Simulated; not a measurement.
# Ba2WNiN6, PBE +U: a self-consistent calculation at fixed positions

Program: an electronic-structure code (development build), plane waves with its own PAW datasets. The cell is a known structure type with other elements put in, at an estimated volume. It was generated, and needn't be a real material.

## Input

Lengths are in Å, energies in eV and positions fractional. Keys for the starting density, mixing and convergence are left out.

```yaml
crystal:
  lattice:
    - [0.0, 4.05866197, 4.05866197]
    - [4.05866197, 0.0, 4.05866197]
    - [4.05866197, 4.05866197, 0.0]
  atoms:
    - { symbol: Ba, position: [0.25, 0.25, 0.25] }
    - { symbol: Ba, position: [0.75, 0.75, 0.75] }
    - { symbol: W, position: [0.0, 0.0, 0.0] }
    - { symbol: Ni, position: [0.5, 0.5, 0.5] }
    - { symbol: "N", position: [0.753, 0.247, 0.247] }
    - { symbol: "N", position: [0.247, 0.753, 0.247] }
    - { symbol: "N", position: [0.247, 0.753, 0.753] }
    - { symbol: "N", position: [0.753, 0.247, 0.753] }
    - { symbol: "N", position: [0.247, 0.247, 0.753] }
    - { symbol: "N", position: [0.753, 0.753, 0.247] }
  symmetry: { detect: false, time_reversal: true }
kpoints:
  mp_grid: { grid: [4, 4, 4], shift: [0.0, 0.0, 0.0] }
magnetization:
  spin_polarized: true
scf:
  occupations: { method: gaussian, width: 0.1211 }
  lower_state_search: "off"
hamiltonian:
  pseudopotentials: { kind: paw }
  xc: pbe
  hubbard:
    projectors: all-electron-ortho-atomic
    sites: [{ species: Ni, l: d, u_eff: 5.86 }]
basis:
  ecutwfc: 420
```

## Result

- Free energy: -30422.6983 eV per cell, -3042.2698 eV per atom (its zero depends on the PAW datasets)
- Energy extrapolated to zero smearing: -30422.6800 eV per cell
- Valence electrons: 82
- k-points at the start of the run: 36
- Spin: collinear
- Total spin moment of the cell: about -3.9 μB

Electrons near each atom are the smooth valence density's integral over a sphere (radii in Å: Ba 1.40, W 1.40, Ni 1.38, N 1.02). The spheres may overlap, only waves up to 11 Å⁻¹ are summed, and the values aren't ionic charges. The spin moments are the program's own, from other spheres that don't overlap.

| Atom | Electrons | Spin moment, μB |
|---|---|---|
| Ba 1 | 7.48 | -0.04 |
| Ba 2 | 7.48 | -0.04 |
| W 3 | 13.23 | 0.16 |
| Ni 4 | 17.95 | 1.23 |
| N 5 | 4.72 | -0.72 |
| N 6 | 4.72 | -0.72 |
| N 7 | 4.72 | -0.72 |
| N 8 | 4.72 | -0.72 |
| N 9 | 4.72 | -0.72 |
| N 10 | 4.72 | -0.72 |

Eigenvalues of the Hubbard occupation matrices (spin up; spin down):

- Ni 4 3d: 0.92 0.92 0.98 0.98 0.98; 0.27 0.27 0.99 0.99 0.99

Long-wave Fourier components of the smooth valence density, as its integral over the cell times exp(-iG·r), in electrons:

| h k l | d, Å | Re | Im |
|---|---|---|---|
| 0 0 1 | 4.686 | -4.89 | 0.00 |
| 0 1 0 | 4.686 | -4.89 | 0.00 |
| 1 0 0 | 4.686 | -4.89 | 0.00 |
| 1 1 1 | 4.686 | -4.89 | 0.00 |
| 0 1 1 | 4.059 | 21.9 | 0.00 |
| 1 0 1 | 4.059 | 21.9 | 0.00 |
| 1 1 0 | 4.059 | 21.9 | 0.00 |
| 0 1 -1 | 2.870 | 19.8 | 0.00 |
| 1 0 -1 | 2.870 | 19.8 | 0.00 |
| 1 1 2 | 2.870 | 19.8 | 0.00 |
| 1 2 1 | 2.870 | 19.8 | 0.00 |
| 1 -1 0 | 2.870 | 19.8 | 0.00 |
| 2 1 1 | 2.870 | 19.8 | 0.00 |
| 1 1 -1 | 2.447 | -6.66 | 0.00 |

This state isn't known to be the ground state.
